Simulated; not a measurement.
# MoCdO6Ba2, r2SCAN: a self-consistent calculation at fixed positions

Program: an electronic-structure code (development build), plane waves with its own PAW datasets. The cell is a known structure type with other elements put in, at an estimated volume. It was generated, and needn't be a real material.

## Input

Lengths are in Å, energies in eV and positions fractional. Keys for the starting density, mixing and convergence are left out.

```yaml
crystal:
  lattice:
    - [0.0, 4.172938, 4.172938]
    - [4.172938, 0.0, 4.172938]
    - [4.172938, 4.172938, 0.0]
  atoms:
    - { symbol: Mo, position: [0.5, 0.5, 0.5] }
    - { symbol: Cd, position: [0.0, 0.0, 0.0] }
    - { symbol: O, position: [0.765, 0.235, 0.235] }
    - { symbol: O, position: [0.235, 0.765, 0.235] }
    - { symbol: O, position: [0.235, 0.765, 0.765] }
    - { symbol: O, position: [0.765, 0.235, 0.765] }
    - { symbol: O, position: [0.235, 0.235, 0.765] }
    - { symbol: O, position: [0.765, 0.765, 0.235] }
    - { symbol: Ba, position: [0.25, 0.25, 0.25] }
    - { symbol: Ba, position: [0.75, 0.75, 0.75] }
kpoints:
  mp_grid: { grid: [4, 4, 4], shift: [0.0, 0.0, 0.0] }
magnetization:
  spin_polarized: false
scf:
  occupations: { method: cold, width: 0.1717 }
  lower_state_search: "off"
hamiltonian:
  pseudopotentials: { kind: paw }
  xc: r2scan
total_charge: 1
basis:
  ecutwfc: 500
```

## Result

- Free energy: -28588.3834 eV per cell, -2858.8383 eV per atom (its zero depends on the PAW datasets)
- Energy extrapolated to zero smearing: -28588.3866 eV per cell
- Valence electrons: 89
- k-points at the start of the run: 8
- Spin: not polarised

Electrons near each atom are the smooth valence density's integral over a sphere (radii in Å: Mo 1.40, Cd 1.40, O 0.95, Ba 1.40). The spheres may overlap, only waves up to 11 Å⁻¹ are summed, and the values aren't ionic charges.

| Atom | Electrons |
|---|---|
| Mo 1 | 12.00 |
| Cd 2 | 19.91 |
| O 3 | 5.61 |
| O 4 | 5.61 |
| O 5 | 5.61 |
| O 6 | 5.61 |
| O 7 | 5.61 |
| O 8 | 5.61 |
| Ba 9 | 7.31 |
| Ba 10 | 7.31 |

Long-wave Fourier components of the smooth valence density, as its integral over the cell times exp(-iG·r), in electrons:

| h k l | d, Å | Re | Im |
|---|---|---|---|
| 0 0 1 | 4.819 | 9.26 | 0.00 |
| 0 1 0 | 4.819 | 9.26 | 0.00 |
| 1 0 0 | 4.819 | 9.26 | 0.00 |
| 1 1 1 | 4.819 | 9.26 | 0.00 |
| 0 1 1 | 4.173 | 25.2 | 0.00 |
| 1 0 1 | 4.173 | 25.2 | 0.00 |
| 1 1 0 | 4.173 | 25.2 | 0.00 |
| 0 1 -1 | 2.951 | 18.5 | 0.00 |
| 1 0 -1 | 2.951 | 18.5 | 0.00 |
| 1 1 2 | 2.951 | 18.5 | 0.00 |
| 1 2 1 | 2.951 | 18.5 | 0.00 |
| 1 -1 0 | 2.951 | 18.5 | 0.00 |
| 2 1 1 | 2.951 | 18.5 | 0.00 |
| 0 1 2 | 2.516 | 4.94 | 0.00 |

This state isn't known to be the ground state.
